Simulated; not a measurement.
# ScCl, a composed functional: a self-consistent calculation at fixed positions

Program: an electronic-structure code (development build), plane waves with its own PAW datasets. The cell is a known structure type with other elements put in, at an estimated volume. It was generated, and needn't be a real material.

## Input

Lengths are in Å, energies in eV and positions fractional. Keys for the starting density, mixing and convergence are left out.

```yaml
crystal:
  lattice:
    - [3.591061, 0.0, 0.0]
    - [0.0, 3.591061, 0.0]
    - [0.0, 0.0, 3.591061]
  atoms:
    - { symbol: Sc, position: [0.5, 0.5, 0.5] }
    - { symbol: Cl, position: [0.0, 0.0, 0.0] }
kpoints:
  mp_grid: { grid: [5, 5, 5], shift: [0.5, 0.5, 0.5] }
magnetization:
  spin_polarized: false
scf:
  occupations: { method: fermi_dirac }
  lower_state_search: "off"
hamiltonian:
  pseudopotentials: { kind: paw }
  xc: { exchange: { rpw86: 0.29, pbe: 0.71 }, correlation: lyp }
basis:
  ecutwfc: 420
```

## Result

- Free energy: -3229.3278 eV per cell, -1614.6639 eV per atom (its zero depends on the PAW datasets)
- Energy extrapolated to zero smearing: -3229.2988 eV per cell
- Valence electrons: 18
- k-points at the start of the run: 10
- Spin: not polarised

Electrons near each atom are the smooth valence density's integral over a sphere (radii in Å: Sc 1.40, Cl 1.28). The spheres may overlap, only waves up to 11 Å⁻¹ are summed, and the values aren't ionic charges.

| Atom | Electrons |
|---|---|
| Sc 1 | 9.43 |
| Cl 2 | 6.20 |

Long-wave Fourier components of the smooth valence density, as its integral over the cell times exp(-iG·r), in electrons:

| h k l | d, Å | Re | Im |
|---|---|---|---|
| 0 0 1 | 3.591 | -2.95 | 0.00 |
| 0 1 0 | 3.591 | -2.95 | 0.00 |
| 1 0 0 | 3.591 | -2.95 | 0.00 |
| 0 1 1 | 2.539 | 8.13 | 0.00 |
| 0 1 -1 | 2.539 | 8.13 | 0.00 |
| 1 0 1 | 2.539 | 8.13 | 0.00 |
| 1 0 -1 | 2.539 | 8.13 | 0.00 |
| 1 1 0 | 2.539 | 8.13 | 0.00 |
| 1 -1 0 | 2.539 | 8.13 | 0.00 |
| 1 1 1 | 2.073 | -2.73 | 0.00 |
| 1 1 -1 | 2.073 | -2.73 | 0.00 |
| 1 -1 1 | 2.073 | -2.73 | 0.00 |
| 1 -1 -1 | 2.073 | -2.73 | 0.00 |
| 0 0 2 | 1.796 | 4.55 | 0.00 |

This state isn't known to be the ground state.
